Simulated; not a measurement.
# Zn4Sc2, revPBE: a self-consistent calculation at fixed positions

Program: an electronic-structure code (development build), plane waves with its own PAW datasets. The cell is a known structure type with other elements put in, at an estimated volume. It was generated, and needn't be a real material.

## Input

Lengths are in Å, energies in eV and positions fractional. Keys for the starting density, mixing and convergence are left out.

```yaml
crystal:
  lattice:
    - [-2.18041, 3.550101, 3.612572]
    - [4.36082, 0.0, 0.0]
    - [2.18041, 3.550101, -3.612572]
  atoms:
    - { symbol: Zn, position: [0.221, 0.164, 0.893] }
    - { symbol: Zn, position: [0.607, 0.164, 0.279] }
    - { symbol: Zn, position: [0.779, 0.836, 0.107] }
    - { symbol: Zn, position: [0.393, 0.836, 0.721] }
    - { symbol: Sc, position: [0.794, 0.544, 0.706] }
    - { symbol: Sc, position: [0.206, 0.456, 0.294] }
kpoints:
  mp_grid: { grid: [4, 5, 4], shift: [0.0, 0.0, 0.0] }
magnetization:
  spin_polarized: false
scf:
  occupations: { method: methfessel_paxton, width: 0.1058 }
  lower_state_search: "off"
hamiltonian:
  pseudopotentials: { kind: paw }
  xc: revpbe
basis:
  ecutwfc: 420
```

## Result

- Free energy: -17571.3084 eV per cell, -2928.5514 eV per atom (its zero depends on the PAW datasets)
- Energy extrapolated to zero smearing: -17571.3071 eV per cell
- Valence electrons: 70
- k-points at the start of the run: 27
- Spin: not polarised

Electrons near each atom are the smooth valence density's integral over a sphere (radii in Å: Zn 1.40, Sc 1.40). The spheres may overlap, only waves up to 11 Å⁻¹ are summed, and the values aren't ionic charges.

| Atom | Electrons |
|---|---|
| Zn 1 | 11.45 |
| Zn 2 | 11.45 |
| Zn 3 | 11.45 |
| Zn 4 | 11.45 |
| Sc 5 | 9.39 |
| Sc 6 | 9.39 |

Long-wave Fourier components of the smooth valence density, as the integral over the cell of the density times exp(-iG·r), in electrons:

| h k l | d, Å | Re | Im |
|---|---|---|---|
| 0 0 1 | 5.064 | 7.81 | 0.00 |
| 1 0 0 | 5.064 | -7.81 | 0.00 |
| 0 1 0 | 3.733 | 5.15 | 0.00 |
| 1 -1 -1 | 3.733 | 5.15 | 0.00 |
| 1 0 -1 | 3.613 | -5.08 | 0.00 |
| 1 0 1 | 3.550 | 13.6 | 0.00 |
| 0 1 -1 | 2.590 | 15.2 | 0.00 |
| 1 1 0 | 2.590 | -15.2 | 0.00 |
| 1 -1 -2 | 2.590 | 15.2 | 0.00 |
| 2 -1 -1 | 2.590 | -15.2 | 0.00 |
| 0 1 2 | 2.573 | 22.3 | 0.00 |
| 1 1 1 | 2.573 | 22.3 | 0.00 |
| 1 -1 1 | 2.573 | 22.3 | 0.00 |
| 2 -1 0 | 2.573 | 22.3 | 0.00 |

This state isn't known to be the ground state.
